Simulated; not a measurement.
# Nb2Rb2Br6, r2SCAN: a self-consistent calculation at fixed positions

Program: an electronic-structure code (development build), plane waves with its own PAW datasets. The cell is a slab in vacuum. It was generated, and needn't be a real material.

## Input

Lengths are in Å, energies in eV and positions fractional. Keys for the starting density, mixing and convergence are left out.

```yaml
crystal:
  lattice:
    - [7.488049, 0.0, 0.0]
    - [3.515642, 8.952678, 0.0]
    - [0.0, 0.0, 20.12692619]
  atoms:
    - { symbol: Nb, position: [0.190573, 0.643438, 0.55602551] }
    - { symbol: Nb, position: [0.060702, 0.887382, 0.44313785] }
    - { symbol: Rb, position: [0.509369, 0.929895, 0.57768017] }
    - { symbol: Rb, position: [0.844416, 0.354898, 0.52943919] }
    - { symbol: Br, position: [0.178346, 0.094779, 0.42988049] }
    - { symbol: Br, position: [0.031629, 0.958072, 0.56625589] }
    - { symbol: Br, position: [0.721718, 0.080815, 0.42231983] }
    - { symbol: Br, position: [0.947536, 0.696563, 0.46026788] }
    - { symbol: Br, position: [0.326493, 0.375837, 0.53471304] }
    - { symbol: Br, position: [0.414894, 0.661388, 0.46875111] }
kpoints:
  mp_grid: { grid: [3, 2, 1], shift: [0.5, 0.5, 0.0] }
magnetization:
  spin_polarized: false
scf:
  occupations: { method: fermi_dirac }
  lower_state_search: "off"
hamiltonian:
  pseudopotentials: { kind: paw }
  xc: r2scan
efield:
  axis: 3
  dipole_correction: true
  amplitude: 0.137
basis:
  ecutwfc: 500
```

## Result

- Free energy: -32446.6633 eV per cell, -3244.6663 eV per atom (its zero depends on the PAW datasets)
- Energy extrapolated to zero smearing: -32446.4690 eV per cell
- Valence electrons: 86
- k-points at the start of the run: 3
- Spin: not polarised

Electrons near each atom are the smooth valence density's integral over a sphere (radii in Å: Nb 1.40, Rb 1.40, Br 1.40). The spheres may overlap, only waves up to 11 Å⁻¹ are summed, and the values aren't ionic charges.

| Atom | Electrons |
|---|---|
| Nb 1 | 11.37 |
| Nb 2 | 11.46 |
| Rb 3 | 7.43 |
| Rb 4 | 7.43 |
| Br 5 | 6.18 |
| Br 6 | 6.19 |
| Br 7 | 6.13 |
| Br 8 | 6.36 |
| Br 9 | 6.18 |
| Br 10 | 6.21 |

Long-wave Fourier components of the smooth valence density, as its integral over the cell times exp(-iG·r), in electrons:

| h k l | d, Å | Re | Im |
|---|---|---|---|
| 0 0 1 | 20.127 | -79.0 | 0.51 |
| 0 0 2 | 10.063 | 60.4 | -0.92 |
| 0 1 0 | 8.953 | 11.1 | 15.9 |
| 0 1 1 | 8.180 | -9.85 | -20.2 |
| 0 1 -1 | 8.180 | -7.35 | -9.33 |
| 1 0 0 | 6.970 | 16.4 | -15.3 |
| 1 1 0 | 6.845 | 18.6 | 11.4 |
| 0 0 3 | 6.709 | -35.9 | 1.28 |
| 0 1 2 | 6.689 | 3.57 | 21.2 |
| 0 1 -2 | 6.689 | 0.88 | 1.80 |
| 1 0 1 | 6.586 | -12.4 | 10.3 |
| 1 0 -1 | 6.586 | -18.3 | 18.2 |
| 1 1 1 | 6.480 | -17.7 | -13.4 |
| 1 1 -1 | 6.480 | -17.2 | -7.58 |

This state isn't known to be the ground state.
